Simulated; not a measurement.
# Bi4Nd2, r2SCAN: a self-consistent calculation at fixed positions

Program: an electronic-structure code (development build), plane waves with its own PAW datasets. The cell is a known structure type with other elements put in, then strained and with its atoms displaced. It was generated, and needn't be a real material.

## Input

Lengths are in Å, energies in eV and positions fractional. Keys for the starting density, mixing and convergence are left out.

```yaml
crystal:
  lattice:
    - [2.055631, 3.289424, -0.019675]
    - [-2.146063, 3.341635, -0.103206]
    - [0.329804, -2.464863, 13.798636]
  atoms:
    - { symbol: Bi, position: [0.29521, 0.291014, 0.871213] }
    - { symbol: Bi, position: [0.743016, 0.685503, 0.122437] }
    - { symbol: Bi, position: [0.123813, 0.121703, 0.363976] }
    - { symbol: Bi, position: [0.867667, 0.876675, 0.631173] }
    - { symbol: Nd, position: [0.386665, 0.454304, 0.258792] }
    - { symbol: Nd, position: [0.560721, 0.565579, 0.746913] }
kpoints:
  mp_grid: { grid: [5, 5, 2], shift: [0.5, 0.0, 0.5] }
magnetization:
  spin_polarized: false
scf:
  occupations: { method: fermi_dirac }
  lower_state_search: standard
hamiltonian:
  pseudopotentials: { kind: paw }
  xc: r2scan
basis:
  ecutwfc: 500
```

## Result

- Free energy: -64326.0903 eV per cell, -10721.0150 eV per atom (its zero depends on the PAW datasets)
- Energy extrapolated to zero smearing: -64325.7818 eV per cell
- Valence electrons: 88
- k-points at the start of the run: 25
- Spin: not polarised

Electrons near each atom are the smooth valence density's integral over a sphere (radii in Å: Bi 1.40, Nd 1.40). The spheres may overlap, only waves up to 11 Å⁻¹ are summed, and the values aren't ionic charges.

| Atom | Electrons |
|---|---|
| Bi 1 | 13.02 |
| Bi 2 | 12.93 |
| Bi 3 | 13.18 |
| Bi 4 | 13.08 |
| Nd 5 | 11.98 |
| Nd 6 | 11.95 |

Long-wave Fourier components of the smooth valence density, as its integral over the cell times exp(-iG·r), in electrons:

| h k l | d, Å | Re | Im |
|---|---|---|---|
| 0 0 1 | 13.742 | 0.05 | 0.13 |
| 0 0 2 | 6.871 | -26.6 | 0.76 |
| 0 0 3 | 4.581 | 4.36 | -0.23 |
| 0 1 -1 | 3.567 | -10.1 | -1.18 |
| 0 1 0 | 3.557 | -7.42 | 0.58 |
| 1 0 0 | 3.499 | -3.30 | -1.54 |
| 1 0 -1 | 3.449 | -4.93 | 3.67 |
| 0 0 4 | 3.436 | -20.5 | -3.63 |
| 0 1 -2 | 3.357 | -16.7 | -0.58 |
| 1 0 1 | 3.335 | -14.5 | -2.88 |
| 0 1 1 | 3.332 | -14.2 | 0.74 |
| 1 1 -1 | 3.312 | -3.51 | -0.90 |
| 1 1 0 | 3.253 | -6.20 | 1.63 |
| 1 0 -2 | 3.210 | -18.7 | 5.03 |

This state isn't known to be the ground state.
